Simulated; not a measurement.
# Se4Cl4Hg6, PBE: a self-consistent calculation at fixed positions

Program: an electronic-structure code (development build), plane waves with its own PAW datasets. The cell is strained, with displaced atoms. It was generated, and needn't be a real material.

## Input

Lengths are in Å, energies in eV and positions fractional. Keys for the starting density, mixing and convergence are left out.

```yaml
crystal:
  lattice:
    - [-4.425673, 4.848707, 4.522374]
    - [4.563949, -4.824318, 4.636261]
    - [4.280825, 4.679471, -4.497985]
  atoms:
    - { symbol: Se, position: [0.55473, 0.572185, 0.560623] }
    - { symbol: Se, position: [0.478256, 0.983409, 0.931651] }
    - { symbol: Se, position: [0.934451, 0.489125, 0.984036] }
    - { symbol: Se, position: [0.003379, 0.965343, 0.503837] }
    - { symbol: Cl, position: [0.049006, 0.073978, 0.030579] }
    - { symbol: Cl, position: [0.490462, 0.994693, 0.47262] }
    - { symbol: Cl, position: [0.493771, 0.507356, 0.010064] }
    - { symbol: Cl, position: [0.994449, 0.464987, 0.482211] }
    - { symbol: Hg, position: [0.258069, 0.570633, 0.308781] }
    - { symbol: Hg, position: [0.746642, 0.922983, 0.190974] }
    - { symbol: Hg, position: [0.297796, 0.240063, 0.570816] }
    - { symbol: Hg, position: [0.188956, 0.775032, 0.960692] }
    - { symbol: Hg, position: [0.569949, 0.286233, 0.253897] }
    - { symbol: Hg, position: [0.960572, 0.215064, 0.753683] }
kpoints:
  mp_grid: { grid: [3, 3, 3], shift: [0.0, 0.5, 0.5] }
magnetization:
  spin_polarized: false
scf:
  occupations: { method: fermi_dirac }
  lower_state_search: "off"
hamiltonian:
  pseudopotentials: { kind: paw }
  xc: pbe
basis:
  ecutwfc: 420
```

## Result

- Free energy: -109079.9987 eV per cell, -7791.4285 eV per atom (its zero depends on the PAW datasets)
- Energy extrapolated to zero smearing: -109079.9986 eV per cell
- Valence electrons: 212
- k-points at the start of the run: 14
- Spin: not polarised

Electrons near each atom are the smooth valence density's integral over a sphere (radii in Å: Se 1.40, Cl 1.28, Hg 1.40). The spheres may overlap, only waves up to 11 Å⁻¹ are summed, and the values aren't ionic charges.

| Atom | Electrons |
|---|---|
| Se 1 | 14.84 |
| Se 2 | 15.02 |
| Se 3 | 15.03 |
| Se 4 | 15.20 |
| Cl 5 | 6.16 |
| Cl 6 | 6.16 |
| Cl 7 | 6.16 |
| Cl 8 | 6.16 |
| Hg 9 | 18.45 |
| Hg 10 | 18.46 |
| Hg 11 | 18.56 |
| Hg 12 | 18.56 |
| Hg 13 | 18.55 |
| Hg 14 | 18.69 |

Long-wave Fourier components of the smooth valence density, as its integral over the cell times exp(-iG·r), in electrons:

| h k l | d, Å | Re | Im |
|---|---|---|---|
| 1 0 0 | 6.620 | 0.76 | -15.5 |
| 1 -1 0 | 6.583 | -1.38 | 12.6 |
| 0 1 -1 | 6.581 | -5.29 | 15.1 |
| 0 1 0 | 6.459 | 3.92 | -12.6 |
| 0 0 1 | 6.379 | 0.83 | -11.2 |
| 1 0 -1 | 6.263 | -2.42 | -14.1 |
| 1 -1 1 | 4.762 | -51.0 | -1.24 |
| 1 1 -1 | 4.578 | -57.3 | 2.65 |
| 1 -1 -1 | 4.419 | -50.8 | -8.42 |
| 1 -2 1 | 3.868 | -26.3 | -32.8 |
| 2 -1 0 | 3.840 | -12.2 | 27.5 |
| 1 0 1 | 3.799 | 18.5 | 28.0 |
| 0 2 -1 | 3.792 | -11.9 | 34.5 |
| 1 1 0 | 3.766 | 12.1 | 10.9 |

This state isn't known to be the ground state.
